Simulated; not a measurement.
# H2EuGa2, PBE: a self-consistent calculation at fixed positions

Program: an electronic-structure code (development build), plane waves with its own PAW datasets. The cell is a known structure type with other elements put in, at an estimated volume. It was generated, and needn't be a real material.

## Input

Lengths are in Å, energies in eV and positions fractional. Keys for the starting density, mixing and convergence are left out.

```yaml
crystal:
  lattice:
    - [2.197827, 3.806746, 0.0]
    - [-2.197827, 3.806746, 0.0]
    - [0.0, 0.0, 4.755278]
  atoms:
    - { symbol: H, position: [0.3333, 0.3334, 0.1232] }
    - { symbol: H, position: [0.6667, 0.6666, 0.8768] }
    - { symbol: Eu, position: [0.0, 0.0, 0.0] }
    - { symbol: Ga, position: [0.3333, 0.3334, 0.468] }
    - { symbol: Ga, position: [0.6667, 0.6666, 0.532] }
kpoints:
  mp_grid: { grid: [5, 5, 4], shift: [0.0, 0.0, 0.0] }
magnetization:
  spin_polarized: false
scf:
  occupations: { method: cold, width: 0.0337 }
  lower_state_search: "off"
hamiltonian:
  pseudopotentials: { kind: paw }
  xc: pbe
basis:
  ecutwfc: 420
```

## Result

- Free energy: -16359.1255 eV per cell, -3271.8251 eV per atom (its zero depends on the PAW datasets)
- Energy extrapolated to zero smearing: -16359.1264 eV per cell
- Valence electrons: 45
- k-points at the start of the run: 33
- Spin: not polarised

Electrons near each atom are the smooth valence density's integral over a sphere (radii in Å: H 0.66, Eu 1.40, Ga 1.40). The spheres may overlap, only waves up to 11 Å⁻¹ are summed, and the values aren't ionic charges.

| Atom | Electrons |
|---|---|
| H 1 | 0.67 |
| H 2 | 0.67 |
| Eu 3 | 14.71 |
| Ga 4 | 12.27 |
| Ga 5 | 12.27 |

Long-wave Fourier components of the smooth valence density, as its integral over the cell times exp(-iG·r), in electrons:

| h k l | d, Å | Re | Im |
|---|---|---|---|
| 0 0 1 | 4.755 | -7.41 | 0.00 |
| 0 1 0 | 3.807 | 0.51 | 0.00 |
| 1 0 0 | 3.807 | 0.53 | 0.00 |
| 1 1 0 | 3.807 | 0.53 | 0.00 |
| 0 1 1 | 2.972 | 14.0 | 0.00 |
| 0 1 -1 | 2.972 | 21.9 | 0.00 |
| 1 0 1 | 2.972 | 13.9 | 0.00 |
| 1 0 -1 | 2.972 | 21.8 | 0.00 |
| 1 1 1 | 2.972 | 21.8 | 0.00 |
| 1 1 -1 | 2.972 | 13.9 | 0.00 |
| 0 0 2 | 2.378 | 22.2 | 0.00 |
| 1 -1 0 | 2.198 | 22.7 | 0.00 |
| 1 2 0 | 2.198 | 22.7 | 0.00 |
| 2 1 0 | 2.198 | 22.7 | 0.00 |

This state isn't known to be the ground state.
